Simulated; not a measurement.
# F6Cs2Cu, a composed functional: a self-consistent calculation at fixed positions

Program: an electronic-structure code (development build), plane waves with its own PAW datasets. The cell is strained, with displaced atoms. It was generated, and needn't be a real material.

## Input

Lengths are in Å, energies in eV and positions fractional. Keys for the starting density, mixing and convergence are left out.

```yaml
crystal:
  lattice:
    - [-3.189508, 3.213612, 4.522213]
    - [3.181085, -3.184876, 4.495919]
    - [3.201255, 3.196624, -4.50188]
  atoms:
    - { symbol: F, position: [0.215242, 0.213733, 0.026128] }
    - { symbol: F, position: [0.836187, 0.835826, 0.008144] }
    - { symbol: F, position: [0.204944, 0.192054, 0.411898] }
    - { symbol: F, position: [0.205461, 0.818703, 0.000274] }
    - { symbol: F, position: [0.798854, 0.843057, 0.639526] }
    - { symbol: F, position: [0.806481, 0.208756, 0.018598] }
    - { symbol: Cs, position: [0.797006, 0.286752, 0.531184] }
    - { symbol: Cs, position: [0.261223, 0.743224, 0.522747] }
    - { symbol: Cu, position: [0.017485, 0.014009, 0.012998] }
kpoints:
  mp_grid: { grid: [4, 4, 4], shift: [0.5, 0.5, 0.0] }
magnetization:
  spin_polarized: false
scf:
  occupations: { method: fermi_dirac }
  lower_state_search: "off"
hamiltonian:
  pseudopotentials: { kind: paw }
  xc: { exchange: rpw86, correlation: pbe }
basis:
  ecutwfc: 420
```

## Result

- Free energy: -22996.2175 eV per cell, -2555.1353 eV per atom (its zero depends on the PAW datasets)
- Energy extrapolated to zero smearing: -22996.1234 eV per cell
- Valence electrons: 79
- k-points at the start of the run: 32
- Spin: not polarised

Electrons near each atom are the smooth valence density's integral over a sphere (radii in Å: F 0.96, Cs 1.40, Cu 1.40). The spheres may overlap, only waves up to 11 Å⁻¹ are summed, and the values aren't ionic charges.

| Atom | Electrons |
|---|---|
| F 1 | 6.70 |
| F 2 | 6.82 |
| F 3 | 6.67 |
| F 4 | 6.72 |
| F 5 | 6.73 |
| F 6 | 6.66 |
| Cs 7 | 6.67 |
| Cs 8 | 6.67 |
| Cu 9 | 22.17 |

Long-wave Fourier components of the smooth valence density, as its integral over the cell times exp(-iG·r), in electrons:

| h k l | d, Å | Re | Im |
|---|---|---|---|
| 1 0 0 | 5.240 | 30.7 | -3.09 |
| 1 0 -1 | 5.214 | 29.9 | 0.12 |
| 0 1 -1 | 5.209 | 31.9 | -0.28 |
| 0 1 0 | 5.205 | 30.3 | -3.19 |
| 0 0 1 | 4.531 | 21.5 | -0.10 |
| 1 -1 0 | 4.514 | 20.7 | 1.24 |
| 1 1 -1 | 4.509 | 22.8 | 0.70 |
| 1 -1 1 | 3.205 | 13.9 | -3.81 |
| 1 1 0 | 3.201 | 16.0 | -2.52 |
| 2 0 -1 | 3.200 | 15.0 | 0.04 |
| 1 -1 -1 | 3.191 | 16.2 | -0.27 |
| 1 1 -2 | 3.191 | 16.3 | -1.20 |
| 0 2 -1 | 3.181 | 16.1 | 0.35 |
| 1 0 1 | 2.737 | 11.0 | -2.09 |

This state isn't known to be the ground state.
